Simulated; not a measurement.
# O7In2Bi2, r2SCAN: a self-consistent calculation at fixed positions

Program: an electronic-structure code (development build), plane waves with its own PAW datasets. The cell is a slab in vacuum. It was generated, and needn't be a real material.

## Input

Lengths are in Å, energies in eV and positions fractional. Keys for the starting density, mixing and convergence are left out.

```yaml
crystal:
  lattice:
    - [5.750479, 0.0, 0.0]
    - [1.336947, -5.53534, 0.0]
    - [0.0, 0.0, 20.96051338]
  atoms:
    - { symbol: O, position: [0.92532, 0.077052, 0.52258844] }
    - { symbol: O, position: [0.539924, 0.472122, 0.47051108] }
    - { symbol: O, position: [0.301236, 0.71625, 0.57266704] }
    - { symbol: O, position: [0.816495, 0.517757, 0.59447558] }
    - { symbol: O, position: [0.372402, 0.972219, 0.45588588] }
    - { symbol: O, position: [0.042471, 0.651509, 0.4561856] }
    - { symbol: O, position: [0.48331, 0.219173, 0.59222142] }
    - { symbol: In, position: [0.291807, 0.310024, 0.40665962] }
    - { symbol: In, position: [0.685319, 0.707272, 0.40552442] }
    - { symbol: Bi, position: [0.672994, 0.347844, 0.54435078] }
    - { symbol: Bi, position: [0.168174, 0.855336, 0.49884545] }
kpoints:
  mp_grid: { grid: [3, 3, 1], shift: [0.0, 0.5, 0.0] }
magnetization:
  spin_polarized: false
scf:
  occupations: { method: fermi_dirac, width: 0.0238 }
  lower_state_search: "off"
hamiltonian:
  pseudopotentials: { kind: paw }
  xc: r2scan
efield:
  axis: 3
  dipole_correction: true
  amplitude: -0.059
basis:
  ecutwfc: 500
```

## Result

- Free energy: -40002.4983 eV per cell, -3636.5908 eV per atom (its zero depends on the PAW datasets)
- Energy extrapolated to zero smearing: -40002.4860 eV per cell
- Valence electrons: 98
- k-points at the start of the run: 5
- Spin: not polarised

Electrons near each atom are the smooth valence density's integral over a sphere (radii in Å: O 0.95, In 1.40, Bi 1.40). The spheres may overlap, only waves up to 11 Å⁻¹ are summed, and the values aren't ionic charges.

| Atom | Electrons |
|---|---|
| O 1 | 6.09 |
| O 2 | 5.90 |
| O 3 | 5.65 |
| O 4 | 5.68 |
| O 5 | 5.96 |
| O 6 | 5.91 |
| O 7 | 5.67 |
| In 8 | 11.34 |
| In 9 | 11.32 |
| Bi 10 | 14.58 |
| Bi 11 | 15.12 |

Long-wave Fourier components of the smooth valence density, as its integral over the cell times exp(-iG·r), in electrons:

| h k l | d, Å | Re | Im |
|---|---|---|---|
| 0 0 1 | 20.960 | -88.7 | -4.36 |
| 0 0 2 | 10.480 | 64.2 | 6.34 |
| 0 0 3 | 6.987 | -33.4 | -5.19 |
| 1 0 0 | 5.590 | -10.7 | -2.78 |
| 0 1 0 | 5.535 | -10.3 | 2.71 |
| 1 0 1 | 5.401 | 3.62 | 4.26 |
| 1 0 -1 | 5.401 | 13.4 | 2.08 |
| 0 1 1 | 5.352 | 12.8 | -3.09 |
| 0 1 -1 | 5.352 | 3.12 | -2.91 |
| 0 0 4 | 5.240 | 6.12 | 2.00 |
| 1 0 2 | 4.932 | 5.94 | -5.72 |
| 1 0 -2 | 4.932 | -11.6 | -2.50 |
| 0 1 2 | 4.895 | -10.5 | 4.06 |
| 0 1 -2 | 4.895 | 6.75 | 3.38 |

This state isn't known to be the ground state.
